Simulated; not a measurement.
# Mg2Al4O8F, a composed functional: a self-consistent calculation at fixed positions

Program: an electronic-structure code (development build), plane waves with its own PAW datasets. The cell is a crystal's, with a point defect. It was generated, and needn't be a real material.

## Input

Lengths are in Å, energies in eV and positions fractional. Keys for the starting density, mixing and convergence are left out.

```yaml
crystal:
  lattice:
    - [-0.029027, 4.059482, 4.009066]
    - [4.118497, -0.060248, 4.040287]
    - [4.092968, 4.065173, -0.034719]
  atoms:
    - { symbol: Mg, position: [0.997501, 0.005889, 0.996186] }
    - { symbol: Mg, position: [0.246355, 0.254539, 0.253415] }
    - { symbol: Al, position: [0.617416, 0.622987, 0.63271] }
    - { symbol: Al, position: [0.125931, 0.63078, 0.621875] }
    - { symbol: Al, position: [0.623479, 0.62775, 0.122307] }
    - { symbol: Al, position: [0.625979, 0.126087, 0.624957] }
    - { symbol: O, position: [0.391336, 0.389135, 0.380341] }
    - { symbol: O, position: [0.411864, 0.863538, 0.858907] }
    - { symbol: O, position: [0.384135, 0.38759, 0.841779] }
    - { symbol: O, position: [0.857249, 0.409882, 0.867953] }
    - { symbol: O, position: [0.848578, 0.385104, 0.386225] }
    - { symbol: O, position: [0.860087, 0.86116, 0.868112] }
    - { symbol: O, position: [0.389031, 0.837883, 0.388835] }
    - { symbol: O, position: [0.861791, 0.858696, 0.413496] }
    - { symbol: F, position: [0.970262, 0.359974, 0.598592] }
kpoints:
  mp_grid: { grid: [4, 4, 4], shift: [0.5, 0.0, 0.0] }
magnetization:
  spin_polarized: false
scf:
  occupations: { method: fermi_dirac, width: 0.0137 }
  lower_state_search: "off"
hamiltonian:
  pseudopotentials: { kind: paw }
  xc: { exchange: r2scan, correlation: pbesol }
total_charge: 1
basis:
  ecutwfc: 500
```

## Result

- Free energy: -11421.1117 eV per cell, -761.4074 eV per atom (its zero depends on the PAW datasets)
- Energy extrapolated to zero smearing: -11421.1117 eV per cell
- Valence electrons: 86
- k-points at the start of the run: 32
- Spin: not polarised

Electrons near each atom are the smooth valence density's integral over a sphere (radii in Å: Mg 1.40, Al 1.40, O 0.95, F 0.96). The spheres may overlap, only waves up to 11 Å⁻¹ are summed, and the values aren't ionic charges.

| Atom | Electrons |
|---|---|
| Mg 1 | 9.98 |
| Mg 2 | 10.22 |
| Al 3 | 3.94 |
| Al 4 | 3.39 |
| Al 5 | 3.39 |
| Al 6 | 3.30 |
| O 7 | 5.89 |
| O 8 | 5.89 |
| O 9 | 5.88 |
| O 10 | 5.95 |
| O 11 | 5.89 |
| O 12 | 5.89 |
| O 13 | 5.88 |
| O 14 | 5.88 |
| F 15 | 6.97 |

Long-wave Fourier components of the smooth valence density, as its integral over the cell times exp(-iG·r), in electrons:

| h k l | d, Å | Re | Im |
|---|---|---|---|
| 0 1 0 | 4.761 | -1.16 | -7.49 |
| 0 0 1 | 4.723 | -2.02 | 0.60 |
| 1 0 0 | 4.713 | 8.75 | -1.75 |
| 1 1 1 | 4.669 | 9.01 | 6.13 |
| 0 1 1 | 4.120 | 5.23 | 1.91 |
| 1 0 1 | 4.092 | -5.55 | 2.64 |
| 1 1 0 | 4.042 | -3.02 | -5.12 |
| 1 -1 0 | 2.923 | 11.1 | 4.40 |
| 0 1 -1 | 2.899 | 15.3 | 3.98 |
| 1 0 -1 | 2.887 | 11.2 | -3.00 |
| 1 1 2 | 2.884 | 9.35 | 0.56 |
| 1 2 1 | 2.884 | 13.6 | -5.63 |
| 2 1 1 | 2.852 | 18.7 | 3.84 |
| 0 2 1 | 2.491 | 4.82 | 1.54 |

This state isn't known to be the ground state.
